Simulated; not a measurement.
# O6Tb2H6, PBE: a self-consistent calculation at fixed positions

Program: an electronic-structure code (development build), plane waves with its own PAW datasets. The cell matches entry 2106244 of the Crystallography Open Database, at 1.046 times its volume per atom.

## Input

Lengths are in Å, energies in eV and positions fractional. Keys for the starting density, mixing and convergence are left out.

```yaml
crystal:
  lattice:
    - [6.403137, 0.0, 0.0]
    - [-3.201569, 5.545281, 0.0]
    - [0.0, 0.0, 3.654295]
  atoms:
    - { symbol: O, position: [0.3946, 0.3117, 0.25] }
    - { symbol: O, position: [0.0829, 0.3946, 0.75] }
    - { symbol: O, position: [0.6883, 0.0829, 0.25] }
    - { symbol: O, position: [0.6054, 0.6883, 0.75] }
    - { symbol: O, position: [0.9171, 0.6054, 0.25] }
    - { symbol: O, position: [0.3117, 0.9171, 0.75] }
    - { symbol: Tb, position: [0.3333, 0.6667, 0.25] }
    - { symbol: Tb, position: [0.6666, 0.3333, 0.75] }
    - { symbol: H, position: [0.2754, 0.1426, 0.25] }
    - { symbol: H, position: [0.1328, 0.2754, 0.75] }
    - { symbol: H, position: [0.8574, 0.1328, 0.25] }
    - { symbol: H, position: [0.7246, 0.8574, 0.75] }
    - { symbol: H, position: [0.8672, 0.7246, 0.25] }
    - { symbol: H, position: [0.1426, 0.8672, 0.75] }
kpoints:
  mp_grid: { grid: [3, 3, 5], shift: [0.0, 0.0, 0.5] }
magnetization:
  spin_polarized: false
scf:
  occupations: { method: fermi_dirac }
  lower_state_search: "off"
hamiltonian:
  pseudopotentials: { kind: paw }
  xc: pbe
basis:
  ecutwfc: 420
```

## Result

- Free energy: -23387.0237 eV per cell, -1670.5017 eV per atom (its zero depends on the PAW datasets)
- Energy extrapolated to zero smearing: -23386.2093 eV per cell
- Valence electrons: 80
- k-points at the start of the run: 15
- Spin: not polarised

Electrons near each atom are the smooth valence density's integral over a sphere (radii in Å: O 0.95, Tb 1.40, H 0.66). The spheres may overlap, only waves up to 11 Å⁻¹ are summed, and the values aren't ionic charges.

| Atom | Electrons |
|---|---|
| O 1 | 5.84 |
| O 2 | 5.84 |
| O 3 | 5.84 |
| O 4 | 5.84 |
| O 5 | 5.84 |
| O 6 | 5.84 |
| Tb 7 | 16.70 |
| Tb 8 | 16.70 |
| H 9 | 1.07 |
| H 10 | 1.07 |
| H 11 | 1.07 |
| H 12 | 1.07 |
| H 13 | 1.07 |
| H 14 | 1.07 |

Long-wave Fourier components of the smooth valence density, as its integral over the cell times exp(-iG·r), in electrons:

| h k l | d, Å | Re | Im |
|---|---|---|---|
| 0 1 0 | 5.545 | -17.5 | 0.00 |
| 1 -1 0 | 5.545 | -17.5 | 0.00 |
| 1 0 0 | 5.545 | -17.5 | 0.00 |
| 1 -2 0 | 3.202 | 12.8 | 0.01 |
| 1 1 0 | 3.202 | 12.8 | 0.01 |
| 2 -1 0 | 3.202 | 12.8 | 0.02 |
| 0 1 1 | 3.051 | 12.3 | 0.00 |
| 0 1 -1 | 3.051 | -12.3 | 0.00 |
| 1 -1 1 | 3.051 | 12.3 | 0.01 |
| 1 -1 -1 | 3.051 | -12.3 | -0.01 |
| 1 0 1 | 3.051 | -12.3 | -0.01 |
| 1 0 -1 | 3.051 | 12.3 | 0.01 |
| 0 2 0 | 2.773 | -12.0 | 0.00 |
| 2 -2 0 | 2.773 | -12.0 | -0.01 |

This state isn't known to be the ground state.
